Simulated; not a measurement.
# S2, PBE: a self-consistent calculation at fixed positions

Program: an electronic-structure code (development build), plane waves with its own PAW datasets. The system is an isolated atom, molecule or cluster in a periodic box.

## Input

Lengths are in Å, energies in eV and positions fractional. Keys for the starting density, mixing and convergence are left out.

```yaml
crystal:
  lattice:
    - [10.099523, 0.0, 0.0]
    - [0.0, 8.859567, 0.0]
    - [0.0, 0.0, 9.270111]
  atoms:
    - { symbol: S, position: [0.917189, 0.292435, 0.396895] }
    - { symbol: S, position: [0.097565, 0.423103, 0.236905] }
kpoints:
  mp_grid: { grid: [1, 1, 1], shift: [0.0, 0.0, 0.0] }
magnetization:
  spin_polarized: false
scf:
  occupations: { method: fermi_dirac }
  lower_state_search: "off"
hamiltonian:
  pseudopotentials: { kind: paw }
  xc: pbe
basis:
  ecutwfc: 420
```

## Result

- Free energy: -1799.9934 eV per cell, -899.9967 eV per atom (its zero depends on the PAW datasets)
- Energy extrapolated to zero smearing: -1799.8547 eV per cell
- Valence electrons: 12
- k-points at the start of the run: 1
- Spin: not polarised

Electrons near each atom are the smooth valence density's integral over a sphere (radii in Å: S 1.32). The spheres may overlap, only waves up to 11 Å⁻¹ are summed, and the values aren't ionic charges.

| Atom | Electrons |
|---|---|
| S 1 | 4.73 |
| S 2 | 4.73 |

Long-wave Fourier components of the smooth valence density, as its integral over the cell times exp(-iG·r), in electrons:

| h k l | d, Å | Re | Im |
|---|---|---|---|
| 1 0 0 | 10.100 | 9.37 | -0.43 |
| 0 0 1 | 9.270 | -3.91 | -8.74 |
| 0 1 0 | 8.860 | -6.21 | -7.72 |
| 1 0 1 | 6.829 | -4.49 | -8.92 |
| 1 0 -1 | 6.829 | -1.81 | 4.63 |
| 1 1 0 | 6.660 | -3.76 | -4.26 |
| 1 -1 0 | 6.660 | -5.78 | 7.91 |
| 0 1 1 | 6.405 | -4.43 | 8.65 |
| 0 1 -1 | 6.405 | 5.90 | -1.55 |
| 1 1 1 | 5.409 | -3.33 | 7.32 |
| 1 1 -1 | 5.409 | 0.93 | -0.29 |
| 1 -1 1 | 5.409 | 8.29 | 1.77 |
| 1 -1 -1 | 5.409 | -3.57 | -6.24 |
| 2 0 0 | 5.050 | 3.78 | -0.35 |

This state isn't known to be the ground state.
